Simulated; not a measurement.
# Si2S4, a composed functional: a self-consistent calculation at fixed positions

Program: an electronic-structure code (development build), plane waves with its own PAW datasets. The cell is a known structure type with other elements put in, at an estimated volume. It was generated, and needn't be a real material.

## Input

Lengths are in Å, energies in eV and positions fractional. Keys for the starting density, mixing and convergence are left out.

```yaml
crystal:
  lattice:
    - [0.0, 0.0, 5.585234]
    - [4.614906, -2.862778, 2.792617]
    - [4.614906, 2.862778, -2.792617]
  atoms:
    - { symbol: Si, position: [0.25, 0.0, 0.0] }
    - { symbol: Si, position: [0.75, 0.0, 0.0] }
    - { symbol: S, position: [0.21163, 0.91179, 0.33505] }
    - { symbol: S, position: [0.78837, 0.08821, 0.66495] }
    - { symbol: S, position: [0.28837, 0.33505, 0.91179] }
    - { symbol: S, position: [0.71163, 0.66495, 0.08821] }
kpoints:
  mp_grid: { grid: [5, 4, 4], shift: [0.0, 0.5, 0.5] }
magnetization:
  spin_polarized: false
scf:
  occupations: { method: fermi_dirac }
  lower_state_search: "off"
hamiltonian:
  pseudopotentials: { kind: paw }
  xc: { exchange: rpw86, correlation: pbe }
basis:
  ecutwfc: 420
```

## Result

- Free energy: -4964.6871 eV per cell, -827.4479 eV per atom (its zero depends on the PAW datasets)
- Energy extrapolated to zero smearing: -4964.6871 eV per cell
- Valence electrons: 32
- k-points at the start of the run: 26
- Spin: not polarised

Electrons near each atom are the smooth valence density's integral over a sphere (radii in Å: Si 1.40, S 1.32). The spheres may overlap, only waves up to 11 Å⁻¹ are summed, and the values aren't ionic charges.

| Atom | Electrons |
|---|---|
| Si 1 | 3.95 |
| Si 2 | 3.95 |
| S 3 | 5.44 |
| S 4 | 5.44 |
| S 5 | 5.44 |
| S 6 | 5.44 |

Long-wave Fourier components of the smooth valence density, as its integral over the cell times exp(-iG·r), in electrons:

| h k l | d, Å | Re | Im |
|---|---|---|---|
| 0 0 1 | 4.865 | 7.58 | 0.00 |
| 0 1 0 | 4.865 | 7.58 | 0.00 |
| 0 1 1 | 4.615 | 4.84 | 0.00 |
| 1 0 -2 | 3.022 | -10.3 | 0.00 |
| 1 1 1 | 3.022 | -10.3 | 0.00 |
| 1 2 0 | 3.022 | 10.3 | 0.00 |
| 1 -1 -1 | 3.022 | 10.3 | 0.00 |
| 0 1 -1 | 2.863 | -6.40 | 0.00 |
| 2 1 -1 | 2.793 | 8.04 | 0.00 |
| 0 1 2 | 2.710 | -0.12 | 0.00 |
| 0 2 1 | 2.710 | -0.12 | 0.00 |
| 1 0 1 | 2.456 | -2.52 | 0.00 |
| 1 1 -2 | 2.456 | -2.52 | 0.00 |
| 1 2 -1 | 2.456 | 2.52 | 0.00 |

This state isn't known to be the ground state.
